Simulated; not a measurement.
# Li2Br3Rb2, r2SCAN: a self-consistent calculation at fixed positions

Program: an electronic-structure code (development build), plane waves with its own PAW datasets. The cell is a crystal's, with a point defect. It was generated, and needn't be a real material.

## Input

Lengths are in Å, energies in eV and positions fractional. Keys for the starting density, mixing and convergence are left out.

```yaml
crystal:
  lattice:
    - [0.015278, 4.339147, -0.066708]
    - [7.793646, -2.143106, 0.091541]
    - [-0.058911, 0.116999, -7.722337]
  atoms:
    - { symbol: Li, position: [0.085463, 0.190948, 0.257599] }
    - { symbol: Li, position: [0.913527, 0.790612, 0.758014] }
    - { symbol: Br, position: [0.973496, 0.984613, 0.507785] }
    - { symbol: Br, position: [0.295892, 0.61208, 0.745796] }
    - { symbol: Br, position: [0.72888, 0.390022, 0.25804] }
    - { symbol: Rb, position: [0.621318, 0.25326, 0.752711] }
    - { symbol: Rb, position: [0.336318, 0.754817, 0.23708] }
kpoints:
  mp_grid: { grid: [4, 3, 3], shift: [0.5, 0.0, 0.0] }
magnetization:
  spin_polarized: false
scf:
  occupations: { method: methfessel_paxton, width: 0.0298 }
  lower_state_search: "off"
hamiltonian:
  pseudopotentials: { kind: paw }
  xc: r2scan
total_charge: -1
basis:
  ecutwfc: 500
```

## Result

- Free energy: -15350.7358 eV per cell, -2192.9623 eV per atom (its zero depends on the PAW datasets)
- Energy extrapolated to zero smearing: -15350.7358 eV per cell
- Valence electrons: 46
- k-points at the start of the run: 18
- Spin: not polarised

Electrons near each atom are the smooth valence density's integral over a sphere (radii in Å: Li 1.40, Br 1.40, Rb 1.40). The spheres may overlap, only waves up to 11 Å⁻¹ are summed, and the values aren't ionic charges.

| Atom | Electrons |
|---|---|
| Li 1 | 2.56 |
| Li 2 | 2.64 |
| Br 3 | 6.18 |
| Br 4 | 6.15 |
| Br 5 | 6.14 |
| Rb 6 | 7.47 |
| Rb 7 | 7.47 |

Long-wave Fourier components of the smooth valence density, as its integral over the cell times exp(-iG·r), in electrons:

| h k l | d, Å | Re | Im |
|---|---|---|---|
| 0 1 0 | 7.801 | -1.38 | 0.77 |
| 0 0 1 | 7.719 | -5.58 | 0.31 |
| 0 1 -1 | 5.529 | -6.74 | 0.49 |
| 0 1 1 | 5.445 | -2.85 | -0.10 |
| 1 0 0 | 4.187 | -0.71 | -0.03 |
| 1 -1 0 | 4.171 | -5.29 | -0.97 |
| 0 2 0 | 3.900 | -8.26 | 0.97 |
| 0 0 2 | 3.860 | -18.7 | -0.51 |
| 1 -1 1 | 3.722 | -2.20 | 1.39 |
| 1 0 1 | 3.720 | -6.29 | -2.50 |
| 1 0 -1 | 3.642 | -1.61 | 0.55 |
| 1 -1 -1 | 3.619 | -5.93 | -1.71 |
| 0 2 -1 | 3.503 | -9.23 | -0.47 |
| 0 1 -2 | 3.480 | 6.93 | 0.72 |

This state isn't known to be the ground state.
